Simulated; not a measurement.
# Cr2Cl4, r2SCAN: a self-consistent calculation at fixed positions

Program: an electronic-structure code (development build), plane waves with its own PAW datasets. The cell is a known structure type with other elements put in, at an estimated volume. It was generated, and needn't be a real material.

## Input

Lengths are in Å, energies in eV and positions fractional. Keys for the starting density, mixing and convergence are left out.

```yaml
crystal:
  lattice:
    - [5.95583691, 0.0, 0.0]
    - [0.0, 5.95583691, 0.0]
    - [0.0, 0.0, 3.91507938]
  atoms:
    - { symbol: Cr, position: [0.0, 0.0, 0.0], spin: 4.0 }
    - { symbol: Cr, position: [0.5, 0.5, 0.5], spin: 4.0 }
    - { symbol: Cl, position: [0.304, 0.304, 0.0] }
    - { symbol: Cl, position: [0.696, 0.696, 0.0] }
    - { symbol: Cl, position: [0.804, 0.196, 0.5] }
    - { symbol: Cl, position: [0.196, 0.804, 0.5] }
kpoints:
  mp_grid: { grid: [3, 3, 5], shift: [0.5, 0.5, 0.5] }
magnetization:
  spin_polarized: true
scf:
  occupations: { method: fermi_dirac, width: 0.0322 }
hamiltonian:
  pseudopotentials: { kind: paw }
  xc: r2scan
basis:
  ecutwfc: 500
```

## Result

- Free energy: -11107.4472 eV per cell, -1851.2412 eV per atom (its zero depends on the PAW datasets)
- Energy extrapolated to zero smearing: -11107.4421 eV per cell
- Valence electrons: 56
- k-points at the start of the run: 9
- Spin: collinear
- Total spin moment of the cell: about 8.0 μB

Electrons near each atom are the smooth valence density's integral over a sphere (radii in Å: Cr 1.40, Cl 1.28). The spheres may overlap, only waves up to 11 Å⁻¹ are summed, and the values aren't ionic charges. The spin moments are the program's own, from other spheres that don't overlap.

| Atom | Electrons | Spin moment, μB |
|---|---|---|
| Cr 1 | 12.82 | 3.63 |
| Cr 2 | 12.82 | 3.63 |
| Cl 3 | 6.25 | -0.03 |
| Cl 4 | 6.25 | -0.03 |
| Cl 5 | 6.25 | -0.03 |
| Cl 6 | 6.25 | -0.03 |

Long-wave Fourier components of the smooth valence density, as the integral over the cell of the density times exp(-iG·r), in electrons:

| h k l | d, Å | Re | Im |
|---|---|---|---|
| 1 1 0 | 4.211 | 24.1 | 0.00 |
| 1 -1 0 | 4.211 | 24.1 | 0.00 |
| 0 1 1 | 3.272 | 14.4 | 0.00 |
| 0 1 -1 | 3.272 | 14.4 | 0.00 |
| 1 0 1 | 3.272 | 14.4 | 0.00 |
| 1 0 -1 | 3.272 | 14.4 | 0.00 |
| 0 2 0 | 2.978 | 7.92 | 0.00 |
| 2 0 0 | 2.978 | 7.92 | 0.00 |
| 1 1 1 | 2.867 | -11.7 | 0.00 |
| 1 1 -1 | 2.867 | -11.7 | 0.00 |
| 1 -1 1 | 2.867 | 11.7 | 0.00 |
| 1 -1 -1 | 2.867 | 11.7 | 0.00 |
| 1 2 0 | 2.663 | 6.84 | 0.00 |
| 1 -2 0 | 2.663 | -6.84 | 0.00 |

This state isn't known to be the ground state.
